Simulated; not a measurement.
# WAg, a composed functional: a self-consistent calculation at fixed positions

Program: an electronic-structure code (development build), plane waves with its own PAW datasets. The cell is a known structure type with other elements put in, at an estimated volume. It was generated, and needn't be a real material.

## Input

Lengths are in Å, energies in eV and positions fractional. Keys for the starting density, mixing and convergence are left out.

```yaml
crystal:
  lattice:
    - [3.245284, 0.0, 0.0]
    - [0.0, 3.245284, 0.0]
    - [0.0, 0.0, 3.245284]
  atoms:
    - { symbol: W, position: [0.5, 0.5, 0.5] }
    - { symbol: Ag, position: [0.0, 0.0, 0.0] }
kpoints:
  mp_grid: { grid: [4, 4, 4], shift: [0, 0, 0] }
magnetization:
  spin_polarized: false
scf:
  occupations: { method: fermi_dirac }
hamiltonian:
  pseudopotentials: { kind: paw }
  xc:
    exchange: pbe
    correlation: pbe
    exx: { coeff: 0.324, omega: 0.221 }
basis:
  ecutwfc: 420
```

## Result

The hybrid ran on the mesh above. Its free energy and density were then corrected to a 6×6×6 mesh, by adding the change that a PBE run showed between the two meshes.

- Free energy: -17977.9005 eV per cell, -8988.9503 eV per atom (its zero depends on the PAW datasets)
- Valence electrons: 33
- k-points at the start of the run: 10
- Spin: not polarised

Electrons near each atom are the smooth valence density's integral over a sphere (radii in Å: W 1.40, Ag 1.40). The spheres may overlap, only waves up to 11 Å⁻¹ are summed, and the values aren't ionic charges.

| Atom | Electrons |
|---|---|
| W 1 | 12.08 |
| Ag 2 | 18.44 |

Long-wave Fourier components of the smooth valence density, as its integral over the cell times exp(-iG·r), in electrons:

| h k l | d, Å | Re | Im |
|---|---|---|---|
| 0 0 1 | 3.245 | 5.47 | 0.00 |
| 0 1 0 | 3.245 | 5.47 | 0.00 |
| 1 0 0 | 3.245 | 5.47 | 0.00 |
| 0 1 1 | 2.295 | 14.8 | 0.00 |
| 0 1 -1 | 2.295 | 14.8 | 0.00 |
| 1 0 1 | 2.295 | 14.8 | 0.00 |
| 1 0 -1 | 2.295 | 14.8 | 0.00 |
| 1 1 0 | 2.295 | 14.8 | 0.00 |
| 1 -1 0 | 2.295 | 14.8 | 0.00 |
| 1 1 1 | 1.874 | 4.23 | 0.00 |
| 1 1 -1 | 1.874 | 4.23 | 0.00 |
| 1 -1 1 | 1.874 | 4.23 | 0.00 |
| 1 -1 -1 | 1.874 | 4.23 | 0.00 |
| 0 0 2 | 1.623 | 8.43 | 0.00 |

This state isn't known to be the ground state.
